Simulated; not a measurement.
# Mn2Be4S8, a composed functional: a self-consistent calculation at fixed positions

Program: an electronic-structure code (development build), plane waves with its own PAW datasets. The cell is a known structure type with other elements put in, then strained and with its atoms displaced. It was generated, and needn't be a real material.

## Input

Lengths are in Å, energies in eV and positions fractional. Keys for the starting density, mixing and convergence are left out.

```yaml
crystal:
  lattice:
    - [0.069545, 4.924005, 5.066205]
    - [5.019941, -0.011825, 5.147575]
    - [4.878284, 4.863719, 0.129831]
  atoms:
    - { symbol: Mn, position: [0.027029, 0.02713, 0.98632] }
    - { symbol: Mn, position: [0.231811, 0.263422, 0.260116] }
    - { symbol: Be, position: [0.674035, 0.603306, 0.618904] }
    - { symbol: Be, position: [0.087914, 0.63857, 0.65305] }
    - { symbol: Be, position: [0.674448, 0.616562, 0.074125] }
    - { symbol: Be, position: [0.636909, 0.13649, 0.624714] }
    - { symbol: S, position: [0.371531, 0.423584, 0.376128] }
    - { symbol: S, position: [0.394507, 0.892105, 0.831411] }
    - { symbol: S, position: [0.396916, 0.360207, 0.838605] }
    - { symbol: S, position: [0.8771, 0.372386, 0.876907] }
    - { symbol: S, position: [0.837677, 0.394544, 0.335264] }
    - { symbol: S, position: [0.917737, 0.847839, 0.833447] }
    - { symbol: S, position: [0.388279, 0.857356, 0.391033] }
    - { symbol: S, position: [0.886632, 0.858563, 0.370399] }
kpoints:
  mp_grid: { grid: [3, 3, 3], shift: [0.5, 0.0, 0.0] }
magnetization:
  spin_polarized: false
scf:
  occupations: { method: fermi_dirac }
  lower_state_search: "off"
hamiltonian:
  pseudopotentials: { kind: paw }
  xc: { exchange: r2scan, correlation: pbesol }
basis:
  ecutwfc: 500
```

## Result

- Free energy: -15462.0309 eV per cell, -1104.4308 eV per atom (its zero depends on the PAW datasets)
- Energy extrapolated to zero smearing: -15461.9037 eV per cell
- Valence electrons: 86
- k-points at the start of the run: 14
- Spin: not polarised

Electrons near each atom are the smooth valence density's integral over a sphere (radii in Å: Mn 1.40, Be 1.31, S 1.32). The spheres may overlap, only waves up to 11 Å⁻¹ are summed, and the values aren't ionic charges.

| Atom | Electrons |
|---|---|
| Mn 1 | 15.00 |
| Mn 2 | 14.30 |
| Be 3 | 1.49 |
| Be 4 | 1.96 |
| Be 5 | 1.78 |
| Be 6 | 1.63 |
| S 7 | 5.27 |
| S 8 | 5.40 |
| S 9 | 5.34 |
| S 10 | 5.66 |
| S 11 | 5.45 |
| S 12 | 5.44 |
| S 13 | 5.20 |
| S 14 | 5.39 |

Long-wave Fourier components of the smooth valence density, as its integral over the cell times exp(-iG·r), in electrons:

| h k l | d, Å | Re | Im |
|---|---|---|---|
| 0 1 0 | 5.806 | 8.09 | -11.7 |
| 1 1 1 | 5.785 | 8.75 | 5.13 |
| 1 0 0 | 5.682 | 12.8 | -12.3 |
| 0 0 1 | 5.589 | 8.76 | -8.10 |
| 1 1 0 | 5.038 | 0.18 | -4.53 |
| 0 1 1 | 4.911 | -0.05 | 0.32 |
| 1 0 1 | 4.899 | 3.37 | -1.11 |
| 1 2 1 | 3.594 | 22.0 | -3.17 |
| 2 1 1 | 3.530 | 21.9 | -4.86 |
| 1 -1 0 | 3.495 | 21.6 | -0.72 |
| 0 1 -1 | 3.495 | 21.4 | -6.96 |
| 1 0 -1 | 3.444 | 21.7 | 0.27 |
| 1 1 2 | 3.443 | 21.8 | -3.16 |
| 2 2 1 | 3.064 | 8.89 | -17.8 |

This state isn't known to be the ground state.
